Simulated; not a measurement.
# Bi4Y2I2O8, r2SCAN: a self-consistent calculation at fixed positions

Program: an electronic-structure code (development build), plane waves with its own PAW datasets. The cell is a slab in vacuum. It was generated, and needn't be a real material.

## Input

Lengths are in Å, energies in eV and positions fractional. Keys for the starting density, mixing and convergence are left out.

```yaml
crystal:
  lattice:
    - [10.045924, 0.0, 0.0]
    - [0.00491, 3.792782, 0.0]
    - [0.0, 0.0, 23.716262]
  atoms:
    - { symbol: Bi, position: [0.665636, 0.501193, 0.43201675] }
    - { symbol: Bi, position: [0.519673, 0.508378, 0.57688534] }
    - { symbol: Bi, position: [0.249567, 0.518489, 0.35840387] }
    - { symbol: Bi, position: [0.104689, 0.500997, 0.50686345] }
    - { symbol: "Y", position: [0.961494, 0.006584, 0.39390607] }
    - { symbol: "Y", position: [0.821787, 0.002303, 0.54222479] }
    - { symbol: I, position: [0.378551, 0.977824, 0.46989101] }
    - { symbol: I, position: [0.246709, 0.991993, 0.61826282] }
    - { symbol: O, position: [0.840086, 0.519023, 0.3745821] }
    - { symbol: O, position: [0.68963, 0.505767, 0.51769589] }
    - { symbol: O, position: [0.766361, 0.970631, 0.44916405] }
    - { symbol: O, position: [0.625092, 0.998805, 0.59990649] }
    - { symbol: O, position: [0.092109, 0.480247, 0.41731513] }
    - { symbol: O, position: [0.947658, 0.502447, 0.56096195] }
    - { symbol: O, position: [0.015445, 0.996683, 0.48776316] }
    - { symbol: O, position: [0.865139, 0.980337, 0.64159613] }
kpoints:
  mp_grid: { grid: [2, 5, 1], shift: [0.0, 0.5, 0.0] }
magnetization:
  spin_polarized: false
scf:
  occupations: { method: gaussian, width: 0.0169 }
  lower_state_search: "off"
hamiltonian:
  pseudopotentials: { kind: paw }
  xc: r2scan
efield:
  axis: 3
  dipole_correction: true
basis:
  ecutwfc: 500
```

## Result

- Free energy: -76968.9866 eV per cell, -4810.5617 eV per atom (its zero depends on the PAW datasets)
- Energy extrapolated to zero smearing: -76968.9839 eV per cell
- Valence electrons: 164
- k-points at the start of the run: 6
- Spin: not polarised

Electrons near each atom are the smooth valence density's integral over a sphere (radii in Å: Bi 1.40, Y 1.40, I 1.40, O 0.95). The spheres may overlap, only waves up to 11 Å⁻¹ are summed, and the values aren't ionic charges.

| Atom | Electrons |
|---|---|
| Bi 1 | 12.94 |
| Bi 2 | 12.64 |
| Bi 3 | 12.75 |
| Bi 4 | 13.03 |
| Y 5 | 8.91 |
| Y 6 | 8.95 |
| I 7 | 15.14 |
| I 8 | 15.03 |
| O 9 | 5.69 |
| O 10 | 5.80 |
| O 11 | 5.80 |
| O 12 | 5.60 |
| O 13 | 5.78 |
| O 14 | 5.71 |
| O 15 | 5.82 |
| O 16 | 5.22 |

Long-wave Fourier components of the smooth valence density, as the integral over the cell of the density times exp(-iG·r), in electrons:

| h k l | d, Å | Re | Im |
|---|---|---|---|
| 0 0 1 | 23.716 | -140 | -4.11 |
| 0 0 2 | 11.858 | 80.6 | 4.90 |
| 1 0 0 | 10.046 | 11.0 | -1.38 |
| 1 0 1 | 9.250 | -10.0 | -10.3 |
| 1 0 -1 | 9.250 | -6.38 | 6.07 |
| 0 0 3 | 7.905 | -18.8 | -2.58 |
| 1 0 2 | 7.665 | 2.96 | 21.4 |
| 1 0 -2 | 7.665 | 1.53 | -3.43 |
| 1 0 3 | 6.213 | 4.15 | -22.2 |
| 1 0 -3 | 6.213 | -0.30 | -1.37 |
| 0 0 4 | 5.929 | -18.2 | 0.50 |
| 1 0 4 | 5.106 | -3.29 | 8.44 |
| 1 0 -4 | 5.106 | 1.91 | 3.57 |
| 2 0 0 | 5.023 | -14.9 | -0.90 |

This state isn't known to be the ground state.
